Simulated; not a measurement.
# Pb2F2Br2, RPBE: a self-consistent calculation at fixed positions

Program: an electronic-structure code (development build), plane waves with its own PAW datasets. The cell is strained, with displaced atoms. It was generated, and needn't be a real material.

## Input

Lengths are in Å, energies in eV and positions fractional. Keys for the starting density, mixing and convergence are left out.

```yaml
crystal:
  lattice:
    - [4.18701, 0.000343, -0.010142]
    - [0.000343, 4.180053, 0.011292]
    - [-0.018415, 0.020504, 7.570298]
  atoms:
    - { symbol: Pb, position: [0.989703, 0.511286, 0.197004] }
    - { symbol: Pb, position: [0.505962, 0.020276, 0.801833] }
    - { symbol: F, position: [0.022839, 0.011956, 0.002944] }
    - { symbol: F, position: [0.510914, 0.481242, 0.991445] }
    - { symbol: Br, position: [0.018672, 0.512088, 0.652109] }
    - { symbol: Br, position: [0.506369, 0.008234, 0.350735] }
kpoints:
  mp_grid: { grid: [4, 4, 3], shift: [0.0, 0.5, 0.0] }
magnetization:
  spin_polarized: false
scf:
  occupations: { method: cold, width: 0.0364 }
  lower_state_search: "off"
hamiltonian:
  pseudopotentials: { kind: paw }
  xc: rpbe
total_charge: 1
basis:
  ecutwfc: 420
```

## Result

- Free energy: -31053.0394 eV per cell, -5175.5066 eV per atom (its zero depends on the PAW datasets)
- Energy extrapolated to zero smearing: -31053.0392 eV per cell
- Valence electrons: 55
- k-points at the start of the run: 24
- Spin: not polarised

Electrons near each atom are the smooth valence density's integral over a sphere (radii in Å: Pb 1.40, F 0.96, Br 1.40). The spheres may overlap, only waves up to 11 Å⁻¹ are summed, and the values aren't ionic charges.

| Atom | Electrons |
|---|---|
| Pb 1 | 11.64 |
| Pb 2 | 11.65 |
| F 3 | 6.65 |
| F 4 | 6.65 |
| Br 5 | 5.91 |
| Br 6 | 5.91 |

Long-wave Fourier components of the smooth valence density, as its integral over the cell times exp(-iG·r), in electrons:

| h k l | d, Å | Re | Im |
|---|---|---|---|
| 0 0 1 | 7.570 | 14.4 | 0.33 |
| 1 0 0 | 4.187 | -0.09 | 0.17 |
| 0 1 0 | 4.180 | -0.01 | -1.63 |
| 0 0 2 | 3.785 | -4.76 | 0.37 |
| 1 0 -1 | 3.671 | -0.58 | 10.9 |
| 0 1 1 | 3.668 | 1.16 | 8.59 |
| 1 0 1 | 3.656 | 0.76 | -10.9 |
| 0 1 -1 | 3.651 | -1.38 | -11.3 |
| 1 1 0 | 2.958 | -9.19 | 1.11 |
| 1 -1 0 | 2.958 | -9.22 | -2.93 |
| 1 0 -2 | 2.815 | 0.31 | 13.0 |
| 0 1 2 | 2.813 | 1.27 | 11.6 |
| 1 0 2 | 2.801 | -0.35 | -14.7 |
| 0 1 -2 | 2.798 | -1.07 | -13.0 |

This state isn't known to be the ground state.
